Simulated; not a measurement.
# TbCu2Sn2, r2SCAN +U: a self-consistent calculation at fixed positions

Program: an electronic-structure code (development build), plane waves with its own PAW datasets. The cell is a known structure type with other elements put in, at an estimated volume. It was generated, and needn't be a real material.

## Input

Lengths are in Å, energies in eV and positions fractional. Keys for the starting density, mixing and convergence are left out.

```yaml
crystal:
  lattice:
    - [0.0, 4.54972653, 0.0]
    - [4.54972653, 0.0, 0.0]
    - [2.27486377, 2.27486377, -5.24337741]
  atoms:
    - { symbol: Tb, position: [0.0, 0.0, 0.0], spin: 6.0 }
    - { symbol: Cu, position: [0.75, 0.25, 0.5], spin: 1.0 }
    - { symbol: Cu, position: [0.25, 0.75, 0.5], spin: 1.0 }
    - { symbol: Sn, position: [0.376, 0.376, 0.248] }
    - { symbol: Sn, position: [0.624, 0.624, 0.752] }
kpoints:
  mp_grid: { grid: [4, 4, 4], shift: [0.0, 0.0, 0.5] }
magnetization:
  spin_polarized: true
scf:
  occupations: { method: fermi_dirac }
hamiltonian:
  pseudopotentials: { kind: paw }
  xc: r2scan
  hubbard:
    projectors: all-electron-ortho-atomic
    sites: [{ species: Tb, l: f, u: 4.49, j: 0.84 }]
basis:
  ecutwfc: 500
```

## Result

- Free energy: -35297.8682 eV per cell, -7059.5736 eV per atom (its zero depends on the PAW datasets)
- Energy extrapolated to zero smearing: -35297.8409 eV per cell
- Valence electrons: 85
- k-points at the start of the run: 32 (the crystal's symmetry wasn't imposed)
- Spin: collinear
- Total spin moment of the cell: about 6.0 μB

Electrons near each atom are the smooth valence density's integral over a sphere (radii in Å: Tb 1.40, Cu 1.40, Sn 1.40). The spheres may overlap, only waves up to 11 Å⁻¹ are summed, and the values aren't ionic charges. The spin moments are the program's own, from other spheres that don't overlap.

| Atom | Electrons | Spin moment, μB |
|---|---|---|
| Tb 1 | 16.46 | 6.11 |
| Cu 2 | 18.54 | -0.02 |
| Cu 3 | 18.54 | -0.02 |
| Sn 4 | 12.47 | -0.02 |
| Sn 5 | 12.47 | -0.02 |

Eigenvalues of the Hubbard occupation matrices (spin up; spin down):

- Tb 1 4f: 1.00 1.00 1.00 1.00 1.00 1.00 1.00; 0.00 0.00 0.00 0.01 0.02 0.03 1.00

Long-wave Fourier components of the smooth valence density, as its integral over the cell times exp(-iG·r), in electrons:

| h k l | d, Å | Re | Im |
|---|---|---|---|
| 0 0 1 | 5.243 | -18.8 | 0.00 |
| 0 1 1 | 4.174 | -0.64 | 0.00 |
| 1 0 1 | 4.174 | -0.64 | 0.00 |
| 0 1 0 | 4.174 | -0.64 | 0.00 |
| 1 0 0 | 4.174 | -0.64 | 0.00 |
| 1 -1 0 | 3.217 | -0.85 | 0.00 |
| 1 1 1 | 3.217 | -0.85 | 0.00 |
| 0 1 2 | 2.772 | 21.2 | 0.00 |
| 1 0 2 | 2.772 | 21.2 | 0.00 |
| 0 1 -1 | 2.772 | 21.2 | 0.00 |
| 1 0 -1 | 2.772 | 21.2 | 0.00 |
| 1 1 2 | 2.742 | 38.7 | 0.00 |
| 1 -1 1 | 2.742 | 38.7 | 0.00 |
| 1 -1 -1 | 2.742 | 38.7 | 0.00 |

This state isn't known to be the ground state. An open f shell has many self-consistent states, and a run often ends in a higher one.
